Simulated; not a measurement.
# Cl4Se4Nb2, Hartree-Fock: a self-consistent calculation at fixed positions

Program: an electronic-structure code (development build), plane waves with its own PAW datasets. The cell is strained, with displaced atoms. It was generated, and needn't be a real material.

## Input

Lengths are in Å, energies in eV and positions fractional. Keys for the starting density, mixing and convergence are left out.

```yaml
crystal:
  lattice:
    - [6.295532, -0.025294, -0.08197]
    - [-3.166258, 5.720352, 0.04626]
    - [-2.712108, 1.801038, 6.303979]
  atoms:
    - { symbol: Cl, position: [0.578896, 0.363141, 0.21437] }
    - { symbol: Cl, position: [0.423605, 0.660788, 0.783705] }
    - { symbol: Se, position: [0.936207, 0.08768, 0.685971] }
    - { symbol: Se, position: [0.086668, 0.914798, 0.307366] }
    - { symbol: Cl, position: [0.165214, 0.499049, 0.229141] }
    - { symbol: Cl, position: [0.846361, 0.497084, 0.772341] }
    - { symbol: Se, position: [0.270573, 0.022149, 0.863704] }
    - { symbol: Se, position: [0.732295, 0.951744, 0.13835] }
    - { symbol: Nb, position: [0.120719, 0.257991, 0.991777] }
    - { symbol: Nb, position: [0.874251, 0.736225, 0.009468] }
kpoints:
  mp_grid: { grid: [2, 2, 2], shift: [0, 0, 0] }
magnetization:
  spin_polarized: false
scf:
  occupations: { method: fermi_dirac }
hamiltonian:
  pseudopotentials: { kind: paw }
  xc: hf
basis:
  ecutwfc: 420
```

## Result

The hybrid ran on the mesh above. Its free energy and density were then corrected to a 4×4×3 mesh, by adding the change that a PBE run showed between the two meshes.

- Free energy: -34991.0760 eV per cell, -3499.1076 eV per atom (its zero depends on the PAW datasets)
- Valence electrons: 118
- k-points at the start of the run: 8
- Spin: not polarised

Electrons near each atom are the smooth valence density's integral over a sphere (radii in Å: Cl 1.28, Se 1.40, Nb 1.40). The spheres may overlap, only waves up to 11 Å⁻¹ are summed, and the values aren't ionic charges.

| Atom | Electrons |
|---|---|
| Cl 1 | 6.39 |
| Cl 2 | 6.37 |
| Se 3 | 15.48 |
| Se 4 | 15.51 |
| Cl 5 | 6.35 |
| Cl 6 | 6.36 |
| Se 7 | 15.38 |
| Se 8 | 15.39 |
| Nb 9 | 11.27 |
| Nb 10 | 11.31 |

Long-wave Fourier components of the smooth valence density, as its integral over the cell times exp(-iG·r), in electrons:

| h k l | d, Å | Re | Im |
|---|---|---|---|
| 0 0 1 | 6.267 | 33.6 | -0.40 |
| 0 1 0 | 5.487 | 31.5 | 2.39 |
| 1 0 0 | 5.332 | 31.9 | -1.66 |
| 1 -1 -1 | 5.215 | 12.1 | 1.34 |
| 1 -1 0 | 4.887 | 25.4 | -0.80 |
| 0 1 1 | 4.841 | 14.6 | 2.36 |
| 1 0 -1 | 4.657 | -4.27 | -0.11 |
| 0 1 -1 | 3.659 | -5.04 | 1.01 |
| 1 0 1 | 3.647 | 6.07 | 1.04 |
| 1 -1 -2 | 3.479 | -30.0 | 4.33 |
| 1 -2 -1 | 3.264 | 1.71 | -0.54 |
| 1 1 0 | 3.246 | 7.72 | -3.17 |
| 1 -1 1 | 3.196 | 3.73 | -1.79 |
| 2 -1 -1 | 3.143 | 6.83 | -1.33 |

This state isn't known to be the ground state.
